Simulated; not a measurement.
# H2Hf, PBE: a self-consistent calculation at fixed positions

Program: an electronic-structure code (development build), plane waves with its own PAW datasets. The cell matches entry 2310961 of the Crystallography Open Database, at 1.002 times its volume per atom.

## Input

Lengths are in Å, energies in eV and positions fractional. Keys for the starting density, mixing and convergence are left out.

```yaml
crystal:
  lattice:
    - [-1.740367, 1.740367, 2.182214]
    - [1.740367, -1.740367, 2.182214]
    - [1.740367, 1.740367, -2.182214]
  atoms:
    - { symbol: H, position: [0.75, 0.25, 0.5] }
    - { symbol: H, position: [0.25, 0.75, 0.5] }
    - { symbol: Hf, position: [0.0, 0.0, 0.0] }
kpoints:
  mp_grid: { grid: [7, 7, 7], shift: [0.0, 0.0, 0.0] }
magnetization:
  spin_polarized: false
scf:
  occupations: { method: fermi_dirac }
  lower_state_search: "off"
hamiltonian:
  pseudopotentials: { kind: paw }
  xc: pbe
basis:
  ecutwfc: 420
```

## Result

- Free energy: -15754.5332 eV per cell, -5251.5111 eV per atom (its zero depends on the PAW datasets)
- Energy extrapolated to zero smearing: -15754.5229 eV per cell
- Valence electrons: 28
- k-points at the start of the run: 40
- Spin: not polarised

Electrons near each atom are the smooth valence density's integral over a sphere (radii in Å: H 0.66, Hf 1.40). The spheres may overlap, only waves up to 11 Å⁻¹ are summed, and the values aren't ionic charges.

| Atom | Electrons |
|---|---|
| H 1 | 0.74 |
| H 2 | 0.74 |
| Hf 3 | 24.13 |

Long-wave Fourier components of the smooth valence density, as its integral over the cell times exp(-iG·r), in electrons:

| h k l | d, Å | Re | Im |
|---|---|---|---|
| 0 1 0 | 2.721 | 16.2 | 0.00 |
| 0 1 -1 | 2.721 | 16.2 | 0.00 |
| 1 0 0 | 2.721 | 16.2 | 0.00 |
| 1 0 -1 | 2.721 | 16.2 | 0.00 |
| 1 -1 0 | 2.461 | 13.8 | 0.00 |
| 0 0 1 | 2.461 | 13.8 | 0.00 |
| 1 1 -1 | 2.182 | 12.3 | 0.00 |
| 1 -1 1 | 1.740 | 10.8 | 0.00 |
| 1 -1 -1 | 1.740 | 10.8 | 0.00 |
| 0 2 -1 | 1.633 | 9.83 | 0.00 |
| 1 1 0 | 1.633 | 9.83 | 0.00 |
| 1 1 -2 | 1.633 | 9.83 | 0.00 |
| 2 0 -1 | 1.633 | 9.83 | 0.00 |
| 0 1 1 | 1.466 | 7.48 | 0.00 |

This state isn't known to be the ground state.
